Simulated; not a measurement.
# K2F6RhNa, PBE: a self-consistent calculation at fixed positions

Program: an electronic-structure code (development build), plane waves with its own PAW datasets. The cell is strained, with displaced atoms. It was generated, and needn't be a real material.

## Input

Lengths are in Å, energies in eV and positions fractional. Keys for the starting density, mixing and convergence are left out.

```yaml
crystal:
  lattice:
    - [-0.083245, 4.287323, 4.322989]
    - [4.242232, 0.044721, 4.195022]
    - [4.381291, 4.298417, -0.094338]
  atoms:
    - { symbol: K, position: [0.290831, 0.235351, 0.255024] }
    - { symbol: K, position: [0.719649, 0.746435, 0.795811] }
    - { symbol: F, position: [0.761083, 0.24655, 0.249495] }
    - { symbol: F, position: [0.258682, 0.739725, 0.239064] }
    - { symbol: F, position: [0.232467, 0.783289, 0.751203] }
    - { symbol: F, position: [0.80148, 0.228008, 0.77056] }
    - { symbol: F, position: [0.238517, 0.221748, 0.767483] }
    - { symbol: F, position: [0.76708, 0.752642, 0.232653] }
    - { symbol: Rh, position: [0.0411, 0.971187, 0.004225] }
    - { symbol: Na, position: [0.510855, 0.485262, 0.5062] }
kpoints:
  mp_grid: { grid: [4, 4, 4], shift: [0.5, 0.0, 0.0] }
magnetization:
  spin_polarized: false
scf:
  occupations: { method: gaussian, width: 0.0513 }
  lower_state_search: "off"
hamiltonian:
  pseudopotentials: { kind: paw }
  xc: pbe
basis:
  ecutwfc: 420
```

## Result

- Free energy: -15821.4935 eV per cell, -1582.1493 eV per atom (its zero depends on the PAW datasets)
- Energy extrapolated to zero smearing: -15821.4935 eV per cell
- Valence electrons: 86
- k-points at the start of the run: 32
- Spin: not polarised

Electrons near each atom are the smooth valence density's integral over a sphere (radii in Å: K 1.40, F 0.96, Rh 1.40, Na 1.40). The spheres may overlap, only waves up to 11 Å⁻¹ are summed, and the values aren't ionic charges.

| Atom | Electrons |
|---|---|
| K 1 | 7.80 |
| K 2 | 7.80 |
| F 3 | 6.66 |
| F 4 | 6.73 |
| F 5 | 6.70 |
| F 6 | 6.68 |
| F 7 | 6.71 |
| F 8 | 6.67 |
| Rh 9 | 16.49 |
| Na 10 | 8.44 |

Long-wave Fourier components of the smooth valence density, as its integral over the cell times exp(-iG·r), in electrons:

| h k l | d, Å | Re | Im |
|---|---|---|---|
| 0 0 1 | 5.068 | 10.7 | -0.49 |
| 1 0 0 | 5.051 | 6.69 | -3.11 |
| 1 1 1 | 4.925 | 10.8 | -1.70 |
| 0 1 0 | 4.857 | 9.51 | 1.76 |
| 0 1 1 | 4.349 | 20.4 | 6.89 |
| 1 1 0 | 4.302 | 20.5 | -3.96 |
| 1 0 1 | 4.270 | 20.5 | 0.68 |
| 1 0 -1 | 3.140 | 16.0 | -3.31 |
| 1 1 2 | 3.067 | 16.6 | -1.62 |
| 2 1 1 | 3.043 | 16.4 | -3.90 |
| 1 -1 0 | 3.027 | 15.7 | -5.66 |
| 0 1 -1 | 3.018 | 16.1 | 1.94 |
| 1 2 1 | 2.983 | 16.5 | 0.67 |
| 0 1 2 | 2.661 | 2.23 | 2.08 |

This state isn't known to be the ground state.
